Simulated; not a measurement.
# Br2As2La2, r2SCAN: a self-consistent calculation at fixed positions

Program: an electronic-structure code (development build), plane waves with its own PAW datasets. The cell is a known structure type with other elements put in, at an estimated volume. It was generated, and needn't be a real material.

## Input

Lengths are in Å, energies in eV and positions fractional. Keys for the starting density, mixing and convergence are left out.

```yaml
crystal:
  lattice:
    - [4.294248, 0.0, 0.0]
    - [0.0, 4.294248, 0.0]
    - [0.0, 0.0, 8.603736]
  atoms:
    - { symbol: Br, position: [0.5, 0.0, 0.655] }
    - { symbol: Br, position: [0.0, 0.5, 0.345] }
    - { symbol: As, position: [0.0, 0.0, 0.0] }
    - { symbol: As, position: [0.5, 0.5, 0.0] }
    - { symbol: La, position: [0.5, 0.0, 0.1464] }
    - { symbol: La, position: [0.0, 0.5, 0.8536] }
kpoints:
  mp_grid: { grid: [4, 4, 2], shift: [0.0, 0.0, 0.0] }
magnetization:
  spin_polarized: false
scf:
  occupations: { method: fermi_dirac, width: 0.0294 }
  lower_state_search: "off"
hamiltonian:
  pseudopotentials: { kind: paw }
  xc: r2scan
basis:
  ecutwfc: 500
```

## Result

- Free energy: -27846.1200 eV per cell, -4641.0200 eV per atom (its zero depends on the PAW datasets)
- Energy extrapolated to zero smearing: -27846.1082 eV per cell
- Valence electrons: 66
- k-points at the start of the run: 12
- Spin: not polarised

Electrons near each atom are the smooth valence density's integral over a sphere (radii in Å: Br 1.40, As 1.40, La 1.40). The spheres may overlap, only waves up to 11 Å⁻¹ are summed, and the values aren't ionic charges.

| Atom | Electrons |
|---|---|
| Br 1 | 6.07 |
| Br 2 | 6.07 |
| As 3 | 14.90 |
| As 4 | 14.90 |
| La 5 | 8.76 |
| La 6 | 8.76 |

Long-wave Fourier components of the smooth valence density, as its integral over the cell times exp(-iG·r), in electrons:

| h k l | d, Å | Re | Im |
|---|---|---|---|
| 0 0 1 | 8.604 | 32.7 | 0.00 |
| 0 0 2 | 4.302 | 17.9 | 0.00 |
| 0 1 1 | 3.842 | 0.00 | -2.09 |
| 0 1 -1 | 3.842 | 0.00 | 2.09 |
| 1 0 1 | 3.842 | 0.00 | 2.09 |
| 1 0 -1 | 3.842 | 0.00 | -2.09 |
| 0 1 2 | 3.039 | 0.00 | -13.6 |
| 0 1 -2 | 3.039 | 0.00 | 13.6 |
| 1 0 2 | 3.039 | 0.00 | 13.6 |
| 1 0 -2 | 3.039 | 0.00 | -13.6 |
| 1 1 0 | 3.037 | 6.39 | 0.00 |
| 1 -1 0 | 3.037 | 6.39 | 0.00 |
| 0 0 3 | 2.868 | 17.7 | 0.00 |
| 1 1 1 | 2.863 | 18.0 | 0.00 |

This state isn't known to be the ground state.
